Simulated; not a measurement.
# In8Ir2La2, a composed functional: a self-consistent calculation at fixed positions

Program: an electronic-structure code (development build), plane waves with its own PAW datasets. The cell is a known structure type with other elements put in, then strained and with its atoms displaced. It was generated, and needn't be a real material.

## Input

Lengths are in Å, energies in eV and positions fractional. Keys for the starting density, mixing and convergence are left out.

```yaml
crystal:
  lattice:
    - [4.478803, -0.003245, 0.012221]
    - [2.245518, -8.454959, -0.041908]
    - [-0.019689, -0.041046, -7.307369]
  atoms:
    - { symbol: In, position: [0.477631, 0.996469, 0.991617] }
    - { symbol: In, position: [0.537098, 0.020567, 0.50731] }
    - { symbol: Ir, position: [0.817605, 0.49136, 0.73138] }
    - { symbol: Ir, position: [0.206485, 0.54854, 0.272965] }
    - { symbol: In, position: [0.331612, 0.372998, 0.924067] }
    - { symbol: In, position: [0.630243, 0.62504, 0.455486] }
    - { symbol: In, position: [0.677708, 0.621119, 0.039261] }
    - { symbol: In, position: [0.301164, 0.391972, 0.550311] }
    - { symbol: La, position: [0.139614, 0.756455, 0.751151] }
    - { symbol: La, position: [0.911932, 0.259458, 0.256859] }
    - { symbol: In, position: [0.94953, 0.152158, 0.716837] }
    - { symbol: In, position: [0.015708, 0.871762, 0.275906] }
kpoints:
  mp_grid: { grid: [4, 2, 3], shift: [0.0, 0.0, 0.5] }
magnetization:
  spin_polarized: false
scf:
  occupations: { method: fermi_dirac, width: 0.0123 }
  lower_state_search: "off"
hamiltonian:
  pseudopotentials: { kind: paw }
  xc: { exchange: r2scan, correlation: pbesol }
basis:
  ecutwfc: 500
```

## Result

- Free energy: -81443.8502 eV per cell, -6786.9875 eV per atom (its zero depends on the PAW datasets)
- Energy extrapolated to zero smearing: -81443.8487 eV per cell
- Valence electrons: 160
- k-points at the start of the run: 14
- Spin: not polarised

Electrons near each atom are the smooth valence density's integral over a sphere (radii in Å: In 1.40, Ir 1.40, La 1.40). The spheres may overlap, only waves up to 11 Å⁻¹ are summed, and the values aren't ionic charges.

| Atom | Electrons |
|---|---|
| In 1 | 11.42 |
| In 2 | 11.54 |
| Ir 3 | 16.40 |
| Ir 4 | 16.21 |
| In 5 | 11.60 |
| In 6 | 11.91 |
| In 7 | 11.65 |
| In 8 | 11.94 |
| La 9 | 8.25 |
| La 10 | 8.21 |
| In 11 | 11.52 |
| In 12 | 11.51 |

Long-wave Fourier components of the smooth valence density, as its integral over the cell times exp(-iG·r), in electrons:

| h k l | d, Å | Re | Im |
|---|---|---|---|
| 0 1 0 | 8.453 | -27.0 | 2.15 |
| 0 0 1 | 7.307 | -9.31 | 4.02 |
| 0 1 1 | 5.559 | 17.7 | -0.68 |
| 0 1 -1 | 5.497 | -13.1 | 3.69 |
| 1 1 0 | 4.331 | -9.21 | 1.00 |
| 1 0 0 | 4.328 | -0.51 | -1.18 |
| 0 2 0 | 4.226 | 28.7 | -6.53 |
| 1 0 -1 | 3.737 | 5.36 | 0.14 |
| 1 1 -1 | 3.730 | -19.1 | 0.25 |
| 1 1 1 | 3.722 | 10.6 | -9.57 |
| 1 0 1 | 3.710 | -12.8 | -1.83 |
| 0 2 1 | 3.677 | -5.34 | 4.09 |
| 0 0 2 | 3.654 | -5.01 | 3.05 |
| 0 2 -1 | 3.641 | -1.08 | 2.59 |

This state isn't known to be the ground state.
